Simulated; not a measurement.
# Ho2P2Na2O10, a composed functional: a self-consistent calculation at fixed positions

Program: an electronic-structure code (development build), plane waves with its own PAW datasets. The cell is a known structure type with other elements put in, at an estimated volume. It was generated, and needn't be a real material.

## Input

Lengths are in Å, energies in eV and positions fractional. Keys for the starting density, mixing and convergence are left out.

```yaml
crystal:
  lattice:
    - [6.737603, 0.0, 0.0]
    - [0.0, 8.733933, 0.0]
    - [-3.133642, 0.0, 6.648182]
  atoms:
    - { symbol: Ho, position: [0.7464, 0.2617, 0.0285] }
    - { symbol: Ho, position: [0.2536, 0.7617, 0.9715] }
    - { symbol: P, position: [0.2495, 0.4344, 0.2487] }
    - { symbol: P, position: [0.7505, 0.9344, 0.7513] }
    - { symbol: Na, position: [0.2473, 0.4129, 0.7167] }
    - { symbol: Na, position: [0.7527, 0.9129, 0.2833] }
    - { symbol: O, position: [0.7486, 0.1793, 0.7472] }
    - { symbol: O, position: [0.2514, 0.6793, 0.2528] }
    - { symbol: O, position: [0.8479, 0.0392, 0.1301] }
    - { symbol: O, position: [0.1521, 0.5392, 0.8699] }
    - { symbol: O, position: [0.0612, 0.3282, 0.0919] }
    - { symbol: O, position: [0.9388, 0.8282, 0.9081] }
    - { symbol: O, position: [0.6439, 0.463, 0.8664] }
    - { symbol: O, position: [0.3561, 0.963, 0.1336] }
    - { symbol: O, position: [0.4282, 0.1793, 0.8994] }
    - { symbol: O, position: [0.5718, 0.6793, 0.1006] }
kpoints:
  mp_grid: { grid: [3, 2, 3], shift: [0.5, 0.0, 0.5] }
magnetization:
  spin_polarized: false
scf:
  occupations: { method: cold, width: 0.0254 }
  lower_state_search: "off"
hamiltonian:
  pseudopotentials: { kind: paw }
  xc:
    exchange: { pbe: { weight: 1.0, kappa: 1.079, mu: 0.2234 } }
    correlation: lda
basis:
  ecutwfc: 420
```

## Result

- Free energy: -33112.4409 eV per cell, -2069.5276 eV per atom (its zero depends on the PAW datasets)
- Energy extrapolated to zero smearing: -33112.4385 eV per cell
- Valence electrons: 130
- k-points at the start of the run: 10
- Spin: not polarised

Electrons near each atom are the smooth valence density's integral over a sphere (radii in Å: Ho 1.40, P 1.39, Na 1.40, O 0.95). The spheres may overlap, only waves up to 11 Å⁻¹ are summed, and the values aren't ionic charges.

| Atom | Electrons |
|---|---|
| Ho 1 | 19.45 |
| Ho 2 | 19.45 |
| P 3 | 4.92 |
| P 4 | 4.92 |
| Na 5 | 8.63 |
| Na 6 | 8.63 |
| O 7 | 5.44 |
| O 8 | 5.44 |
| O 9 | 5.53 |
| O 10 | 5.53 |
| O 11 | 5.78 |
| O 12 | 5.78 |
| O 13 | 5.40 |
| O 14 | 5.40 |
| O 15 | 5.42 |
| O 16 | 5.42 |

Long-wave Fourier components of the smooth valence density, as its integral over the cell times exp(-iG·r), in electrons:

| h k l | d, Å | Re | Im |
|---|---|---|---|
| 0 0 1 | 6.648 | 67.8 | 0.00 |
| 1 0 0 | 6.095 | -1.14 | 0.00 |
| 1 0 -1 | 5.923 | -4.60 | 0.00 |
| 0 1 1 | 5.290 | 9.96 | -12.4 |
| 0 1 -1 | 5.290 | -9.96 | 12.4 |
| 1 1 0 | 4.998 | 29.8 | 21.3 |
| 1 -1 0 | 4.998 | -29.8 | 21.3 |
| 1 1 -1 | 4.902 | 43.6 | -5.01 |
| 1 -1 -1 | 4.902 | -43.6 | -5.01 |
| 0 2 0 | 4.367 | -22.1 | 13.7 |
| 1 0 1 | 3.764 | 5.26 | 0.00 |
| 0 2 1 | 3.650 | -28.4 | 2.29 |
| 0 2 -1 | 3.650 | -28.4 | 2.29 |
| 1 0 -2 | 3.643 | -6.34 | 0.00 |

This state isn't known to be the ground state.
